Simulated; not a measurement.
# CH4, LDA: a self-consistent calculation at fixed positions

Program: an electronic-structure code (development build), plane waves with its own PAW datasets. The system is an isolated atom, molecule or cluster in a periodic box.

## Input

Lengths are in Å, energies in eV and positions fractional. Keys for the starting density, mixing and convergence are left out.

```yaml
crystal:
  lattice:
    - [8.966434, 0.0, 0.0]
    - [0.0, 9.001558, 0.0]
    - [0.0, 0.0, 9.028231]
  atoms:
    - { symbol: C, position: [0.501151372, 0.475622576, 0.485035219] }
    - { symbol: H, position: [0.408904418, 0.474309498, 0.406105485] }
    - { symbol: H, position: [0.591095582, 0.407308834, 0.449464893] }
    - { symbol: H, position: [0.461402032, 0.454672262, 0.593894515] }
    - { symbol: H, position: [0.547595714, 0.592691166, 0.478216861] }
kpoints:
  mp_grid: { grid: [1, 1, 1], shift: [0.0, 0.0, 0.0] }
magnetization:
  spin_polarized: false
scf:
  occupations: { method: gaussian, width: 0.0315 }
  lower_state_search: "off"
hamiltonian:
  pseudopotentials: { kind: paw }
  xc: lda
basis:
  ecutwfc: 420
```

## Result

- Free energy: -306.0930 eV per cell, -61.2186 eV per atom (its zero depends on the PAW datasets)
- Energy extrapolated to zero smearing: -306.0930 eV per cell
- Valence electrons: 8
- k-points at the start of the run: 1
- Spin: not polarised

Electrons near each atom are the smooth valence density's integral over a sphere (radii in Å: C 1.06, H 0.66). The spheres may overlap, only waves up to 11 Å⁻¹ are summed, and the values aren't ionic charges.

| Atom | Electrons |
|---|---|
| C 1 | 4.61 |
| H 2 | 0.85 |
| H 3 | 0.89 |
| H 4 | 0.89 |
| H 5 | 0.81 |

Long-wave Fourier components of the smooth valence density, as its integral over the cell times exp(-iG·r), in electrons:

| h k l | d, Å | Re | Im |
|---|---|---|---|
| 0 0 1 | 9.028 | -7.20 | -0.77 |
| 0 1 0 | 9.002 | -7.17 | -0.99 |
| 1 0 0 | 8.966 | -7.22 | 0.08 |
| 0 1 1 | 6.375 | 6.37 | 1.54 |
| 0 1 -1 | 6.375 | 6.54 | 0.18 |
| 1 0 1 | 6.362 | 6.54 | 0.48 |
| 1 0 -1 | 6.362 | 6.48 | -0.78 |
| 1 1 0 | 6.353 | 6.47 | 0.88 |
| 1 -1 0 | 6.353 | 6.50 | -0.85 |
| 1 1 1 | 5.195 | -5.80 | -1.29 |
| 1 1 -1 | 5.195 | -5.90 | -0.10 |
| 1 -1 1 | 5.195 | -5.91 | 0.29 |
| 1 -1 -1 | 5.195 | -5.80 | 1.32 |
| 0 0 2 | 4.514 | 5.25 | 1.27 |

This state isn't known to be the ground state.
